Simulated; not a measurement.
# La3Ni2N3B2, a composed functional: a self-consistent calculation at fixed positions

Program: an electronic-structure code (development build), plane waves with its own PAW datasets. The cell is strained, with displaced atoms. It was generated, and needn't be a real material.

## Input

Lengths are in Å, energies in eV and positions fractional. Keys for the starting density, mixing and convergence are left out.

```yaml
crystal:
  lattice:
    - [0.001347, 3.810213, -0.025857]
    - [3.705467, 0.001347, 0.088739]
    - [1.608777, 1.977061, -10.597184]
  atoms:
    - { symbol: La, position: [0.364304, 0.394907, 0.269153] }
    - { symbol: La, position: [0.634183, 0.692461, 0.745193] }
    - { symbol: Ni, position: [0.252883, 0.755435, 0.495658] }
    - { symbol: Ni, position: [0.763409, 0.250093, 0.503025] }
    - { symbol: "N", position: [0.12563, 0.111554, 0.74944] }
    - { symbol: "N", position: [0.903458, 0.89613, 0.237711] }
    - { symbol: La, position: [0.997308, 0.00348, 0.001863] }
    - { symbol: "N", position: [0.49741, 0.512383, 0.992038] }
    - { symbol: B, position: [0.191846, 0.214612, 0.602301] }
    - { symbol: B, position: [0.805439, 0.816057, 0.378201] }
kpoints:
  mp_grid: { grid: [5, 5, 2], shift: [0.5, 0.0, 0.5] }
magnetization:
  spin_polarized: false
scf:
  occupations: { method: fermi_dirac, width: 0.0148 }
  lower_state_search: "off"
hamiltonian:
  pseudopotentials: { kind: paw }
  xc: { exchange: { rpw86: 0.48, slater: 0.52 }, correlation: lyp }
basis:
  ecutwfc: 420
```

## Result

- Free energy: -31496.0198 eV per cell, -3149.6020 eV per atom (its zero depends on the PAW datasets)
- Energy extrapolated to zero smearing: -31496.0182 eV per cell
- Valence electrons: 90
- k-points at the start of the run: 25
- Spin: not polarised

Electrons near each atom are the smooth valence density's integral over a sphere (radii in Å: La 1.40, Ni 1.38, N 1.02, B 1.15). The spheres may overlap, only waves up to 11 Å⁻¹ are summed, and the values aren't ionic charges.

| Atom | Electrons |
|---|---|
| La 1 | 8.29 |
| La 2 | 8.30 |
| Ni 3 | 17.88 |
| Ni 4 | 17.87 |
| N 5 | 4.93 |
| N 6 | 4.98 |
| La 7 | 8.23 |
| N 8 | 4.68 |
| B 9 | 3.10 |
| B 10 | 3.23 |

Long-wave Fourier components of the smooth valence density, as its integral over the cell times exp(-iG·r), in electrons:

| h k l | d, Å | Re | Im |
|---|---|---|---|
| 0 0 1 | 10.619 | -25.6 | -0.20 |
| 0 0 2 | 5.309 | 21.7 | 1.30 |
| 1 0 1 | 3.759 | -1.40 | -0.05 |
| 1 0 0 | 3.741 | 2.46 | -0.61 |
| 0 1 0 | 3.677 | 2.97 | 1.70 |
| 0 1 1 | 3.619 | 0.30 | 2.51 |
| 0 0 3 | 3.540 | -17.0 | -0.10 |
| 1 0 2 | 3.374 | 2.59 | -1.53 |
| 0 1 -1 | 3.346 | 0.66 | -0.69 |
| 1 0 -1 | 3.336 | 1.02 | 1.39 |
| 0 1 2 | 3.219 | -2.01 | -2.96 |
| 0 1 -2 | 2.858 | 2.32 | -0.03 |
| 1 0 3 | 2.855 | -0.60 | -0.72 |
| 1 0 -2 | 2.817 | 0.86 | 1.49 |

This state isn't known to be the ground state.
